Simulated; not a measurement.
# NaScTe2, PBE: a self-consistent calculation at fixed positions

Program: an electronic-structure code (development build), plane waves with its own PAW datasets. The cell is a known structure type with other elements put in, at an estimated volume, with no exact symmetry. It was generated, and needn't be a real material.

## Input

Lengths are in Å, energies in eV and positions fractional. Keys for the starting density, mixing and convergence are left out.

```yaml
crystal:
  lattice:
    - [4.12151506, 0.00935629, -0.00119983]
    - [-2.05265493, 3.55665386, 0.00886958]
    - [-2.06019202, 1.19942132, 7.41621873]
  atoms:
    - { symbol: Na, position: [0.049274, 0.885868, 0.973731] }
    - { symbol: Sc, position: [0.540501, 0.551637, 0.476586] }
    - { symbol: Te, position: [0.260141, 0.68513, 0.728362] }
    - { symbol: Te, position: [0.699335, 0.275128, 0.284974] }
kpoints:
  mp_grid: { grid: [5, 5, 3], shift: [0.0, 0.5, 0.0] }
magnetization:
  spin_polarized: false
scf:
  occupations: { method: fermi_dirac, width: 0.0323 }
  lower_state_search: "off"
hamiltonian:
  pseudopotentials: { kind: paw }
  xc: pbe
basis:
  ecutwfc: 420
```

## Result

- Free energy: -17585.7822 eV per cell, -4396.4455 eV per atom (its zero depends on the PAW datasets)
- Energy extrapolated to zero smearing: -17585.7822 eV per cell
- Valence electrons: 52
- k-points at the start of the run: 38
- Spin: not polarised

Electrons near each atom are the smooth valence density's integral over a sphere (radii in Å: Na 1.40, Sc 1.40, Te 1.40). The spheres may overlap, only waves up to 11 Å⁻¹ are summed, and the values aren't ionic charges.

| Atom | Electrons |
|---|---|
| Na 1 | 8.33 |
| Sc 2 | 9.64 |
| Te 3 | 14.25 |
| Te 4 | 14.37 |

Long-wave Fourier components of the smooth valence density, as its integral over the cell times exp(-iG·r), in electrons:

| h k l | d, Å | Re | Im |
|---|---|---|---|
| 0 0 1 | 7.413 | -6.55 | 0.21 |
| 0 0 2 | 3.706 | -7.01 | 6.21 |
| 1 0 0 | 3.530 | -4.25 | -0.85 |
| 1 -1 -1 | 3.517 | 8.54 | -5.41 |
| 0 1 0 | 3.514 | -7.37 | 6.15 |
| 1 0 -1 | 3.401 | -6.66 | -9.24 |
| 0 1 1 | 3.396 | -7.42 | 2.61 |
| 1 -1 0 | 3.388 | -8.10 | -5.54 |
| 1 0 1 | 3.009 | 31.7 | -0.02 |
| 1 -1 -2 | 3.002 | 20.1 | -6.76 |
| 0 1 -1 | 2.993 | 29.7 | 3.73 |
| 0 1 2 | 2.786 | 7.79 | 6.22 |
| 1 0 -2 | 2.784 | 9.08 | 1.17 |
| 1 -1 1 | 2.776 | -6.69 | -5.94 |

This state isn't known to be the ground state.
